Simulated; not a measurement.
# Y3Ga3S3, PBE: a self-consistent calculation at fixed positions

Program: an electronic-structure code (development build), plane waves with its own PAW datasets. The cell is a known structure type with other elements put in, then strained and with its atoms displaced. It was generated, and needn't be a real material.

## Input

Lengths are in Å, energies in eV and positions fractional. Keys for the starting density, mixing and convergence are left out.

```yaml
crystal:
  lattice:
    - [3.779766, 6.473274, 0.010348]
    - [-3.76037, 6.462076, 0.026882]
    - [-0.010055, 0.013072, 4.53376]
  atoms:
    - { symbol: "Y", position: [0.540632, 0.447466, 0.507126] }
    - { symbol: "Y", position: [0.362759, 0.009597, 0.550423] }
    - { symbol: "Y", position: [0.99033, 0.54371, 0.469246] }
    - { symbol: Ga, position: [0.291329, 0.359183, 0.057838] }
    - { symbol: Ga, position: [0.644292, 0.686414, 0.035938] }
    - { symbol: Ga, position: [0.026875, 0.97911, 0.480367] }
    - { symbol: S, position: [0.241198, 0.745039, 0.060982] }
    - { symbol: S, position: [0.749708, 0.985479, 0.032009] }
    - { symbol: S, position: [0.003639, 0.237024, 0.943182] }
kpoints:
  mp_grid: { grid: [3, 3, 4], shift: [0.5, 0.5, 0.0] }
magnetization:
  spin_polarized: false
scf:
  occupations: { method: fermi_dirac }
  lower_state_search: "off"
hamiltonian:
  pseudopotentials: { kind: paw }
  xc: pbe
basis:
  ecutwfc: 420
```

## Result

- Free energy: -25604.9382 eV per cell, -2844.9931 eV per atom (its zero depends on the PAW datasets)
- Energy extrapolated to zero smearing: -25604.8427 eV per cell
- Valence electrons: 90
- k-points at the start of the run: 19
- Spin: not polarised

Electrons near each atom are the smooth valence density's integral over a sphere (radii in Å: Y 1.40, Ga 1.40, S 1.32). The spheres may overlap, only waves up to 11 Å⁻¹ are summed, and the values aren't ionic charges.

| Atom | Electrons |
|---|---|
| Y 1 | 8.71 |
| Y 2 | 8.81 |
| Y 3 | 8.78 |
| Ga 4 | 11.95 |
| Ga 5 | 11.88 |
| Ga 6 | 11.85 |
| S 7 | 5.19 |
| S 8 | 5.05 |
| S 9 | 5.16 |

Long-wave Fourier components of the smooth valence density, as its integral over the cell times exp(-iG·r), in electrons:

| h k l | d, Å | Re | Im |
|---|---|---|---|
| 1 0 0 | 6.523 | 1.08 | -8.28 |
| 0 1 0 | 6.506 | -3.31 | 2.75 |
| 1 1 0 | 6.468 | -2.16 | -4.68 |
| 0 0 1 | 4.534 | 0.02 | -7.30 |
| 1 -1 0 | 3.770 | 21.4 | 0.15 |
| 2 1 0 | 3.748 | 13.2 | 4.21 |
| 1 2 0 | 3.738 | 20.9 | -4.02 |
| 0 1 1 | 3.731 | -7.30 | 5.81 |
| 1 0 -1 | 3.724 | -9.94 | 3.77 |
| 1 1 1 | 3.723 | -8.35 | 3.41 |
| 1 0 1 | 3.721 | -11.8 | 2.64 |
| 0 1 -1 | 3.708 | -12.6 | -2.91 |
| 1 1 -1 | 3.702 | -17.6 | 1.63 |
| 2 0 0 | 3.261 | 4.99 | -4.65 |

This state isn't known to be the ground state.
